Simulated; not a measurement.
# Hg2Cl2, PBE with spin-orbit coupling: a self-consistent calculation at fixed positions

Program: an electronic-structure code (development build), plane waves with its own PAW datasets. The cell matches entry 1011076 of the Crystallography Open Database, at 1.040 times its volume per atom.

## Input

Lengths are in Å, energies in eV and positions fractional. Keys for the starting density, mixing and convergence are left out.

```yaml
crystal:
  lattice:
    - [0.0, 4.528515, 0.0]
    - [4.528515, 0.0, 0.0]
    - [2.264257, 2.264257, -5.516278]
  atoms:
    - { symbol: Hg, position: [0.116, 0.116, 0.768] }
    - { symbol: Hg, position: [0.884, 0.884, 0.232] }
    - { symbol: Cl, position: [0.347, 0.347, 0.306] }
    - { symbol: Cl, position: [0.653, 0.653, 0.694] }
kpoints:
  mp_grid: { grid: [4, 4, 3], shift: [0.0, 0.0, 0.5] }
magnetization:
  noncollinear: true
  spin_orbit: true
scf:
  occupations: { method: fermi_dirac, width: 0.0577 }
hamiltonian:
  pseudopotentials: { kind: paw_fr }
  xc: pbe
basis:
  ecutwfc: 420
```

## Result

- Free energy: -29869.2526 eV per cell, -7467.3131 eV per atom (its zero depends on the PAW datasets)
- Energy extrapolated to zero smearing: -29869.2526 eV per cell
- Valence electrons: 54
- k-points at the start of the run: 17
- Spin: spinor wavefunctions, with every site's spin moment under 0.01 μB

Electrons near each atom are the smooth valence density's integral over a sphere (radii in Å: Hg 1.40, Cl 1.28). The spheres may overlap, only waves up to 11 Å⁻¹ are summed, and the values aren't ionic charges.

| Atom | Electrons |
|---|---|
| Hg 1 | 18.49 |
| Hg 2 | 18.49 |
| Cl 3 | 6.15 |
| Cl 4 | 6.15 |

Long-wave Fourier components of the smooth valence density, as its integral over the cell times exp(-iG·r), in electrons:

| h k l | d, Å | Re | Im |
|---|---|---|---|
| 0 1 0 | 4.189 | 17.4 | 0.00 |
| 0 1 1 | 4.189 | 17.4 | 0.00 |
| 1 0 0 | 4.189 | 17.4 | 0.00 |
| 1 0 1 | 4.189 | 17.4 | 0.00 |
| 1 1 1 | 3.202 | 33.9 | 0.00 |
| 1 -1 0 | 3.202 | 33.9 | 0.00 |
| 0 1 2 | 2.855 | -7.34 | 0.00 |
| 0 1 -1 | 2.855 | -7.34 | 0.00 |
| 1 0 2 | 2.855 | -7.34 | 0.00 |
| 1 0 -1 | 2.855 | -7.34 | 0.00 |
| 1 1 0 | 2.769 | 0.58 | 0.00 |
| 1 -1 1 | 2.769 | 0.58 | 0.00 |
| 1 -1 -1 | 2.769 | 0.58 | 0.00 |
| 1 1 2 | 2.769 | 0.58 | 0.00 |

This state isn't known to be the ground state.
